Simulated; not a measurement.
# O5Ba2YRu, PBE: a self-consistent calculation at fixed positions

Program: an electronic-structure code (development build), plane waves with its own PAW datasets. The cell is a crystal's, with a point defect. It was generated, and needn't be a real material.

## Input

Lengths are in Å, energies in eV and positions fractional. Keys for the starting density, mixing and convergence are left out.

```yaml
crystal:
  lattice:
    - [0.045934, 4.159217, 4.12823]
    - [4.327832, -0.018127, 4.192291]
    - [4.214207, 4.109653, 0.095498]
  atoms:
    - { symbol: O, position: [0.720815, 0.273977, 0.279961] }
    - { symbol: O, position: [0.264241, 0.715136, 0.281462] }
    - { symbol: O, position: [0.287352, 0.730522, 0.725627] }
    - { symbol: O, position: [0.735099, 0.295286, 0.696119] }
    - { symbol: O, position: [0.7109, 0.778286, 0.2682] }
    - { symbol: Ba, position: [0.244799, 0.257438, 0.206481] }
    - { symbol: Ba, position: [0.756277, 0.766932, 0.718803] }
    - { symbol: "Y", position: [0.964985, 0.005771, 0.005059] }
    - { symbol: Ru, position: [0.487168, 0.540263, 0.495369] }
kpoints:
  mp_grid: { grid: [4, 4, 4], shift: [0.0, 0.5, 0.0] }
magnetization:
  spin_polarized: false
scf:
  occupations: { method: fermi_dirac }
  lower_state_search: "off"
hamiltonian:
  pseudopotentials: { kind: paw }
  xc: pbe
basis:
  ecutwfc: 420
```

## Result

- Free energy: -24469.8194 eV per cell, -2718.8688 eV per atom (its zero depends on the PAW datasets)
- Energy extrapolated to zero smearing: -24469.7014 eV per cell
- Valence electrons: 77
- k-points at the start of the run: 32
- Spin: not polarised

Electrons near each atom are the smooth valence density's integral over a sphere (radii in Å: O 0.95, Ba 1.40, Y 1.40, Ru 1.40). The spheres may overlap, only waves up to 11 Å⁻¹ are summed, and the values aren't ionic charges.

| Atom | Electrons |
|---|---|
| O 1 | 5.64 |
| O 2 | 5.72 |
| O 3 | 5.77 |
| O 4 | 5.73 |
| O 5 | 5.78 |
| Ba 6 | 7.40 |
| Ba 7 | 7.40 |
| Y 8 | 9.24 |
| Ru 9 | 16.44 |

Long-wave Fourier components of the smooth valence density, as its integral over the cell times exp(-iG·r), in electrons:

| h k l | d, Å | Re | Im |
|---|---|---|---|
| 0 1 0 | 4.885 | -7.41 | 8.30 |
| 1 1 1 | 4.858 | -8.17 | 8.25 |
| 1 0 0 | 4.787 | -9.20 | 6.10 |
| 0 0 1 | 4.712 | -9.77 | -6.10 |
| 0 1 1 | 4.245 | 13.5 | -5.74 |
| 1 0 1 | 4.143 | 14.2 | -0.35 |
| 1 1 0 | 4.110 | 23.4 | -0.87 |
| 1 2 1 | 3.011 | 16.7 | -0.74 |
| 1 -1 0 | 2.990 | 7.93 | 6.62 |
| 1 1 2 | 2.941 | 8.00 | 1.04 |
| 2 1 1 | 2.930 | 16.2 | 0.38 |
| 0 1 -1 | 2.906 | 16.8 | -3.37 |
| 1 0 -1 | 2.898 | 16.6 | -1.79 |
| 0 2 1 | 2.584 | -0.05 | 6.72 |

This state isn't known to be the ground state.
